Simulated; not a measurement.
# Li2Mn2P2, PBE: a self-consistent calculation at fixed positions

Program: an electronic-structure code (development build), plane waves with its own PAW datasets. The cell is a crystal's, with a point defect. It was generated, and needn't be a real material.

## Input

Lengths are in Å, energies in eV and positions fractional. Keys for the starting density, mixing and convergence are left out.

```yaml
crystal:
  lattice:
    - [4.091591, -0.012771, 0.00699]
    - [-0.012771, 4.108453, -0.022346]
    - [0.010076, -0.032208, 5.954932]
  atoms:
    - { symbol: Li, position: [0.016489, 0.991877, 0.022134] }
    - { symbol: Mn, position: [0.537821, 0.500411, 0.003286] }
    - { symbol: P, position: [0.941554, 0.524652, 0.780011] }
    - { symbol: P, position: [0.474869, 0.963444, 0.176668] }
    - { symbol: Mn, position: [0.976765, 0.002993, 0.439864] }
    - { symbol: Li, position: [0.469871, 0.52501, 0.486541] }
kpoints:
  mp_grid: { grid: [5, 5, 3], shift: [0.5, 0.5, 0.0] }
magnetization:
  spin_polarized: false
scf:
  occupations: { method: fermi_dirac }
  lower_state_search: "off"
hamiltonian:
  pseudopotentials: { kind: paw }
  xc: pbe
basis:
  ecutwfc: 420
```

## Result

- Free energy: -9717.1044 eV per cell, -1619.5174 eV per atom (its zero depends on the PAW datasets)
- Energy extrapolated to zero smearing: -9716.9579 eV per cell
- Valence electrons: 46
- k-points at the start of the run: 38
- Spin: not polarised

Electrons near each atom are the smooth valence density's integral over a sphere (radii in Å: Li 1.40, Mn 1.40, P 1.39). The spheres may overlap, only waves up to 11 Å⁻¹ are summed, and the values aren't ionic charges.

| Atom | Electrons |
|---|---|
| Li 1 | 3.40 |
| Mn 2 | 14.76 |
| P 3 | 4.56 |
| P 4 | 4.80 |
| Mn 5 | 14.04 |
| Li 6 | 2.73 |

Long-wave Fourier components of the smooth valence density, as its integral over the cell times exp(-iG·r), in electrons:

| h k l | d, Å | Re | Im |
|---|---|---|---|
| 0 0 1 | 5.955 | 3.46 | -5.49 |
| 0 1 0 | 4.108 | 0.01 | 1.45 |
| 1 0 0 | 4.091 | 0.07 | 4.60 |
| 0 1 -1 | 3.399 | -17.1 | 8.51 |
| 1 0 1 | 3.377 | -18.2 | 1.34 |
| 1 0 -1 | 3.367 | -17.1 | 1.30 |
| 0 1 1 | 3.365 | -16.8 | -7.75 |
| 0 0 2 | 2.977 | 18.7 | 5.74 |
| 1 -1 0 | 2.908 | 20.4 | -1.12 |
| 1 1 0 | 2.890 | 20.5 | -2.24 |
| 1 -1 1 | 2.623 | 1.13 | -8.56 |
| 1 1 -1 | 2.605 | -0.50 | 0.34 |
| 1 -1 -1 | 2.603 | -1.36 | -0.62 |
| 1 1 1 | 2.595 | -0.02 | -8.02 |

This state isn't known to be the ground state.
